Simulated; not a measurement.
# W, a composed functional: a self-consistent calculation at fixed positions

Program: an electronic-structure code (development build), plane waves with its own PAW datasets. The system is an isolated atom, molecule or cluster in a periodic box.

## Input

Lengths are in Å, energies in eV and positions fractional. Keys for the starting density, mixing and convergence are left out.

```yaml
crystal:
  lattice:
    - [11.737744, 0.0, 0.0]
    - [0.0, 9.140109, 0.0]
    - [0.0, 0.0, 8.779651]
  atoms:
    - { symbol: W, position: [0.030692, 0.453545, 0.479765] }
kpoints:
  mp_grid: { grid: [1, 1, 1], shift: [0.0, 0.0, 0.0] }
magnetization:
  spin_polarized: false
scf:
  occupations: { method: fermi_dirac }
  lower_state_search: "off"
hamiltonian:
  pseudopotentials: { kind: paw }
  xc:
    exchange: { pbe: { weight: 1.0, kappa: 0.664, mu: 0.1548 } }
    correlation: { pbe: { weight: 1.0, beta: 0.0683 } }
basis:
  ecutwfc: 420
```

## Result

- Free energy: -10274.3617 eV per cell, -10274.3617 eV per atom (its zero depends on the PAW datasets)
- Energy extrapolated to zero smearing: -10274.0251 eV per cell
- Valence electrons: 14
- k-points at the start of the run: 1
- Spin: not polarised

Electrons near each atom are the smooth valence density's integral over a sphere (radii in Å: W 1.40). The spheres may overlap, only waves up to 11 Å⁻¹ are summed, and the values aren't ionic charges.

| Atom | Electrons |
|---|---|
| W 1 | 11.77 |

Long-wave Fourier components of the smooth valence density, as its integral over the cell times exp(-iG·r), in electrons:

| h k l | d, Å | Re | Im |
|---|---|---|---|
| 1 0 0 | 11.738 | 13.0 | -2.54 |
| 0 1 0 | 9.140 | -12.3 | -3.69 |
| 0 0 1 | 8.780 | -12.6 | -1.61 |
| 1 1 0 | 7.212 | -12.1 | -1.21 |
| 1 -1 0 | 7.212 | -10.8 | 5.68 |
| 1 0 1 | 7.030 | -12.1 | 0.80 |
| 1 0 -1 | 7.030 | -11.5 | 3.81 |
| 0 1 1 | 6.332 | 10.7 | 4.77 |
| 0 1 -1 | 6.332 | 11.6 | 1.92 |
| 2 0 0 | 5.869 | 10.6 | -4.30 |
| 1 1 1 | 5.573 | 10.9 | 2.51 |
| 1 1 -1 | 5.573 | 11.2 | -0.32 |
| 1 -1 1 | 5.573 | 10.5 | -3.92 |
| 1 -1 -1 | 5.573 | 9.17 | -6.43 |

This state isn't known to be the ground state.
